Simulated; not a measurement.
# Ta2O6Cd2, a composed functional: a self-consistent calculation at fixed positions

Program: an electronic-structure code (development build), plane waves with its own PAW datasets. The cell is a known structure type with other elements put in, at an estimated volume, with no exact symmetry. It was generated, and needn't be a real material.

## Input

Lengths are in Å, energies in eV and positions fractional. Keys for the starting density, mixing and convergence are left out.

```yaml
crystal:
  lattice:
    - [5.42941735, -0.11484917, 0.10074856]
    - [-2.81417145, 4.90001689, -0.02259481]
    - [0.14963142, -3.20186233, 4.63273058]
  atoms:
    - { symbol: Ta, position: [0.004522, 0.998475, 0.989758] }
    - { symbol: Ta, position: [0.499189, 0.997545, 0.496435] }
    - { symbol: O, position: [0.812641, 0.512291, 0.758227] }
    - { symbol: O, position: [0.240061, 0.052209, 0.744905] }
    - { symbol: O, position: [0.702399, 0.944633, 0.754872] }
    - { symbol: O, position: [0.744004, 0.943035, 0.249775] }
    - { symbol: O, position: [0.206108, 0.512471, 0.251195] }
    - { symbol: O, position: [0.308454, 0.058321, 0.2596] }
    - { symbol: Cd, position: [0.253757, 0.500631, 0.745163] }
    - { symbol: Cd, position: [0.743732, 0.493422, 0.241485] }
kpoints:
  mp_grid: { grid: [4, 5, 4], shift: [0.0, 0.5, 0.5] }
magnetization:
  spin_polarized: false
scf:
  occupations: { method: fermi_dirac, width: 0.0148 }
  lower_state_search: "off"
hamiltonian:
  pseudopotentials: { kind: paw }
  xc: { exchange: r2scan, correlation: pbesol }
basis:
  ecutwfc: 500
```

## Result

- Free energy: -39893.0291 eV per cell, -3989.3029 eV per atom (its zero depends on the PAW datasets)
- Energy extrapolated to zero smearing: -39893.0275 eV per cell
- Valence electrons: 102
- k-points at the start of the run: 40
- Spin: not polarised

Electrons near each atom are the smooth valence density's integral over a sphere (radii in Å: Ta 1.40, O 0.95, Cd 1.40). The spheres may overlap, only waves up to 11 Å⁻¹ are summed, and the values aren't ionic charges.

| Atom | Electrons |
|---|---|
| Ta 1 | 11.96 |
| Ta 2 | 11.93 |
| O 3 | 5.80 |
| O 4 | 5.92 |
| O 5 | 5.80 |
| O 6 | 5.87 |
| O 7 | 5.80 |
| O 8 | 5.79 |
| Cd 9 | 18.52 |
| Cd 10 | 18.52 |

Long-wave Fourier components of the smooth valence density, as its integral over the cell times exp(-iG·r), in electrons:

| h k l | d, Å | Re | Im |
|---|---|---|---|
| 0 0 1 | 4.649 | 0.28 | 0.37 |
| 0 1 -1 | 4.554 | -0.05 | -0.28 |
| 1 -1 0 | 4.517 | 0.74 | -0.19 |
| 1 0 0 | 4.461 | -0.89 | -0.37 |
| 1 -1 1 | 4.014 | -5.56 | 0.48 |
| 0 1 0 | 3.999 | -5.45 | 0.51 |
| 1 0 -1 | 3.802 | -5.40 | -0.38 |
| 1 0 1 | 2.841 | 30.3 | 3.68 |
| 1 -2 1 | 2.825 | 28.2 | 0.59 |
| 0 1 -2 | 2.812 | 29.9 | -3.29 |
| 1 -1 -1 | 2.790 | 29.6 | -2.56 |
| 1 1 -1 | 2.723 | 27.2 | -0.38 |
| 2 -1 0 | 2.712 | 27.2 | -0.94 |
| 1 -1 2 | 2.442 | -0.78 | -0.09 |

This state isn't known to be the ground state.
